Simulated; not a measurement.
# F4S4Au6, revPBE: a self-consistent calculation at fixed positions

Program: an electronic-structure code (development build), plane waves with its own PAW datasets. The cell is a known structure type with other elements put in, at an estimated volume. It was generated, and needn't be a real material.

## Input

Lengths are in Å, energies in eV and positions fractional. Keys for the starting density, mixing and convergence are left out.

```yaml
crystal:
  lattice:
    - [-3.813075, 3.813075, 3.813075]
    - [3.813075, -3.813075, 3.813075]
    - [3.813075, 3.813075, -3.813075]
  atoms:
    - { symbol: F, position: [0.08, 0.08, 0.08] }
    - { symbol: F, position: [0.5, 0.0, 0.42] }
    - { symbol: F, position: [0.42, 0.5, 0.0] }
    - { symbol: F, position: [0.0, 0.42, 0.5] }
    - { symbol: S, position: [0.576, 0.576, 0.576] }
    - { symbol: S, position: [0.5, 0.0, 0.924] }
    - { symbol: S, position: [0.924, 0.5, 0.0] }
    - { symbol: S, position: [0.0, 0.924, 0.5] }
    - { symbol: Au, position: [0.25, 0.578, 0.328] }
    - { symbol: Au, position: [0.75, 0.922, 0.172] }
    - { symbol: Au, position: [0.328, 0.25, 0.578] }
    - { symbol: Au, position: [0.172, 0.75, 0.922] }
    - { symbol: Au, position: [0.578, 0.328, 0.25] }
    - { symbol: Au, position: [0.922, 0.172, 0.75] }
kpoints:
  mp_grid: { grid: [4, 4, 4], shift: [0.0, 0.0, 0.0] }
magnetization:
  spin_polarized: false
scf:
  occupations: { method: fermi_dirac }
  lower_state_search: "off"
hamiltonian:
  pseudopotentials: { kind: paw }
  xc: revpbe
total_charge: 2
basis:
  ecutwfc: 420
```

## Result

- Free energy: -85827.1950 eV per cell, -6130.5139 eV per atom (its zero depends on the PAW datasets)
- Energy extrapolated to zero smearing: -85827.0465 eV per cell
- Valence electrons: 164
- k-points at the start of the run: 8
- Spin: not polarised

Electrons near each atom are the smooth valence density's integral over a sphere (radii in Å: F 0.96, S 1.32, Au 1.40). The spheres may overlap, only waves up to 11 Å⁻¹ are summed, and the values aren't ionic charges.

| Atom | Electrons |
|---|---|
| F 1 | 6.56 |
| F 2 | 6.56 |
| F 3 | 6.56 |
| F 4 | 6.56 |
| S 5 | 5.65 |
| S 6 | 5.65 |
| S 7 | 5.65 |
| S 8 | 5.65 |
| Au 9 | 17.81 |
| Au 10 | 17.81 |
| Au 11 | 17.81 |
| Au 12 | 17.81 |
| Au 13 | 17.81 |
| Au 14 | 17.81 |

Long-wave Fourier components of the smooth valence density, as its integral over the cell times exp(-iG·r), in electrons:

| h k l | d, Å | Re | Im |
|---|---|---|---|
| 0 0 1 | 5.393 | 0.00 | -15.3 |
| 0 1 0 | 5.393 | 0.00 | -15.3 |
| 0 1 -1 | 5.393 | 0.00 | 15.3 |
| 1 0 0 | 5.393 | 0.00 | -15.3 |
| 1 0 -1 | 5.393 | 0.00 | -15.3 |
| 1 -1 0 | 5.393 | 0.00 | 15.3 |
| 1 1 -1 | 3.813 | -6.83 | 0.00 |
| 1 -1 1 | 3.813 | -6.83 | 0.00 |
| 1 -1 -1 | 3.813 | -6.83 | 0.00 |
| 0 1 1 | 3.113 | 16.2 | 25.6 |
| 0 1 -2 | 3.113 | 16.2 | 25.6 |
| 0 2 -1 | 3.113 | -16.2 | 25.6 |
| 1 0 1 | 3.113 | 16.2 | 25.6 |
| 1 0 -2 | 3.113 | -16.2 | -25.6 |

This state isn't known to be the ground state.
